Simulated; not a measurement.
# F3KMn, HSE06: a self-consistent calculation at fixed positions

Program: an electronic-structure code (development build), plane waves with its own PAW datasets. The cell is strained, with displaced atoms. It was generated, and needn't be a real material.

## Input

Lengths are in Å, energies in eV and positions fractional. Keys for the starting density, mixing and convergence are left out.

```yaml
crystal:
  lattice:
    - [4.130361, 0.012571, -0.007223]
    - [0.012571, 4.103704, -0.001714]
    - [-0.007223, -0.001714, 4.10865]
  atoms:
    - { symbol: F, position: [0.502161, 0.997527, 0.969414] }
    - { symbol: F, position: [0.02485, 0.481665, 0.926185] }
    - { symbol: F, position: [0.012801, 0.944248, 0.511861] }
    - { symbol: K, position: [0.491184, 0.456337, 0.502032] }
    - { symbol: Mn, position: [0.923006, 0.0365, 0.019299], spin: 4.5 }
kpoints:
  mp_grid: { grid: [3, 3, 3], shift: [0, 0, 0] }
magnetization:
  spin_polarized: true
scf:
  occupations: { method: fermi_dirac }
hamiltonian:
  pseudopotentials: { kind: paw }
  xc: hse06
basis:
  ecutwfc: 420
```

## Result

The hybrid ran on the mesh above. Its free energy and density were then corrected to a 4×5×5 mesh, by adding the change that a PBE run showed between the two meshes.

- Free energy: -7866.0568 eV per cell, -1573.2114 eV per atom (its zero depends on the PAW datasets)
- Valence electrons: 45
- k-points at the start of the run: 14
- Spin: collinear
- Total spin moment of the cell: about 5.0 μB

Electrons near each atom are the smooth valence density's integral over a sphere (radii in Å: F 0.96, K 1.40, Mn 1.40). The spheres may overlap, only waves up to 11 Å⁻¹ are summed, and the values aren't ionic charges. The spin moments are the program's own, from other spheres that don't overlap.

| Atom | Electrons | Spin moment, μB |
|---|---|---|
| F 1 | 6.84 | 0.09 |
| F 2 | 6.78 | 0.07 |
| F 3 | 6.76 | 0.07 |
| K 4 | 7.84 | 0.00 |
| Mn 5 | 14.80 | 3.76 |

Long-wave Fourier components of the smooth valence density, as its integral over the cell times exp(-iG·r), in electrons:

| h k l | d, Å | Re | Im |
|---|---|---|---|
| 1 0 0 | 4.130 | 10.4 | 3.79 |
| 0 0 1 | 4.109 | 11.0 | 3.14 |
| 0 1 0 | 4.104 | 11.4 | -2.89 |
| 1 1 0 | 2.920 | 8.85 | 5.85 |
| 1 0 -1 | 2.918 | 6.91 | 4.12 |
| 1 0 1 | 2.908 | 8.83 | 5.35 |
| 0 1 -1 | 2.905 | 10.0 | -1.05 |
| 0 1 1 | 2.902 | 9.78 | -5.60 |
| 1 -1 0 | 2.902 | 6.70 | 4.95 |
| 1 1 -1 | 2.384 | -8.75 | 3.59 |
| 1 1 1 | 2.377 | -8.53 | -3.83 |
| 1 -1 -1 | 2.373 | -10.4 | 13.3 |
| 1 -1 1 | 2.368 | -9.90 | 6.49 |
| 2 0 0 | 2.065 | 19.8 | 4.82 |

This state isn't known to be the ground state.
